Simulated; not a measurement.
# Sn2Rh3Er3, PBE: a self-consistent calculation at fixed positions

Program: an electronic-structure code (development build), plane waves with its own PAW datasets. The cell is a crystal's, with a point defect. It was generated, and needn't be a real material.

## Input

Lengths are in Å, energies in eV and positions fractional. Keys for the starting density, mixing and convergence are left out.

```yaml
crystal:
  lattice:
    - [7.679391, 0.113064, 0.006391]
    - [-3.74178, 6.580998, -0.071156]
    - [0.003157, -0.038769, 3.884732]
  atoms:
    - { symbol: Sn, position: [0.72867, 0.732732, 0.545855] }
    - { symbol: Sn, position: [0.0108, 0.278891, 0.490962] }
    - { symbol: Rh, position: [0.67258, 0.33433, 0.502043] }
    - { symbol: Rh, position: [0.314729, 0.664421, 0.505113] }
    - { symbol: Er, position: [0.594147, 0.998809, 0.003279] }
    - { symbol: Er, position: [0.397894, 0.394489, 0.027927] }
    - { symbol: Er, position: [0.007478, 0.59888, 0.019006] }
    - { symbol: Rh, position: [0.980703, 0.990807, 0.014452] }
kpoints:
  mp_grid: { grid: [3, 3, 5], shift: [0.0, 0.0, 0.5] }
magnetization:
  spin_polarized: false
scf:
  occupations: { method: fermi_dirac }
  lower_state_search: "off"
hamiltonian:
  pseudopotentials: { kind: paw }
  xc: pbe
basis:
  ecutwfc: 420
```

## Result

- Free energy: -67519.5764 eV per cell, -8439.9470 eV per atom (its zero depends on the PAW datasets)
- Energy extrapolated to zero smearing: -67518.6881 eV per cell
- Valence electrons: 145
- k-points at the start of the run: 23
- Spin: not polarised

Electrons near each atom are the smooth valence density's integral over a sphere (radii in Å: Sn 1.40, Rh 1.40, Er 1.40). The spheres may overlap, only waves up to 11 Å⁻¹ are summed, and the values aren't ionic charges.

| Atom | Electrons |
|---|---|
| Sn 1 | 12.31 |
| Sn 2 | 12.34 |
| Rh 3 | 16.18 |
| Rh 4 | 16.19 |
| Er 5 | 19.96 |
| Er 6 | 19.96 |
| Er 7 | 20.02 |
| Rh 8 | 16.15 |

Long-wave Fourier components of the smooth valence density, as its integral over the cell times exp(-iG·r), in electrons:

| h k l | d, Å | Re | Im |
|---|---|---|---|
| 1 0 0 | 6.731 | 0.11 | 11.0 |
| 0 1 0 | 6.634 | -15.8 | 0.45 |
| 1 -1 0 | 6.561 | -4.08 | 12.8 |
| 0 0 1 | 3.884 | 17.6 | -3.61 |
| 1 1 0 | 3.882 | 3.55 | 27.2 |
| 2 -1 0 | 3.838 | 14.0 | -9.83 |
| 1 -2 0 | 3.784 | 7.56 | 23.6 |
| 0 1 -1 | 3.382 | 20.9 | -1.16 |
| 1 0 -1 | 3.377 | 8.00 | -5.64 |
| 2 0 0 | 3.366 | 22.6 | -2.86 |
| 1 -1 1 | 3.360 | 6.13 | -7.33 |
| 1 0 1 | 3.352 | 0.48 | -8.64 |
| 1 -1 -1 | 3.325 | 7.15 | -7.95 |
| 0 1 1 | 3.323 | 13.1 | 2.49 |

This state isn't known to be the ground state.
